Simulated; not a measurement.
# Ta, revPBE: a self-consistent calculation at fixed positions

Program: an electronic-structure code (development build), plane waves with its own PAW datasets. The cell matches entry 9008552 of the Crystallography Open Database, at 0.991 times its volume per atom.

## Input

Lengths are in Å, energies in eV and positions fractional. Keys for the starting density, mixing and convergence are left out.

```yaml
crystal:
  lattice:
    - [-1.64776181, 1.64776181, 1.64776181]
    - [1.64776181, -1.64776181, 1.64776181]
    - [1.64776181, 1.64776181, -1.64776181]
  atoms:
    - { symbol: Ta, position: [0.0, 0.0, 0.0] }
kpoints:
  mp_grid: { grid: [8, 8, 8], shift: [0.5, 0.5, 0.5] }
magnetization:
  spin_polarized: false
scf:
  occupations: { method: fermi_dirac }
  lower_state_search: "off"
hamiltonian:
  pseudopotentials: { kind: paw }
  xc: revpbe
basis:
  ecutwfc: 420
```

## Result

- Free energy: -9941.1732 eV per cell, -9941.1732 eV per atom (its zero depends on the PAW datasets)
- Energy extrapolated to zero smearing: -9941.1471 eV per cell
- Valence electrons: 13
- k-points at the start of the run: 26
- Spin: not polarised

Electrons near each atom are the smooth valence density's integral over a sphere (radii in Å: Ta 1.40). The spheres may overlap, only waves up to 11 Å⁻¹ are summed, and the values aren't ionic charges.

| Atom | Electrons |
|---|---|
| Ta 1 | 11.37 |

Long-wave Fourier components of the smooth valence density, as its integral over the cell times exp(-iG·r), in electrons:

| h k l | d, Å | Re | Im |
|---|---|---|---|
| 0 0 1 | 2.330 | 4.55 | 0.00 |
| 0 1 0 | 2.330 | 4.55 | 0.00 |
| 0 1 -1 | 2.330 | 4.55 | 0.00 |
| 1 0 0 | 2.330 | 4.55 | 0.00 |
| 1 0 -1 | 2.330 | 4.55 | 0.00 |
| 1 -1 0 | 2.330 | 4.55 | 0.00 |
| 1 1 -1 | 1.648 | 2.15 | 0.00 |
| 1 -1 1 | 1.648 | 2.15 | 0.00 |
| 1 -1 -1 | 1.648 | 2.15 | 0.00 |
| 0 1 1 | 1.345 | 0.99 | 0.00 |
| 0 1 -2 | 1.345 | 0.99 | 0.00 |
| 0 2 -1 | 1.345 | 0.99 | 0.00 |
| 1 0 1 | 1.345 | 0.99 | 0.00 |
| 1 0 -2 | 1.345 | 0.99 | 0.00 |

This state isn't known to be the ground state.
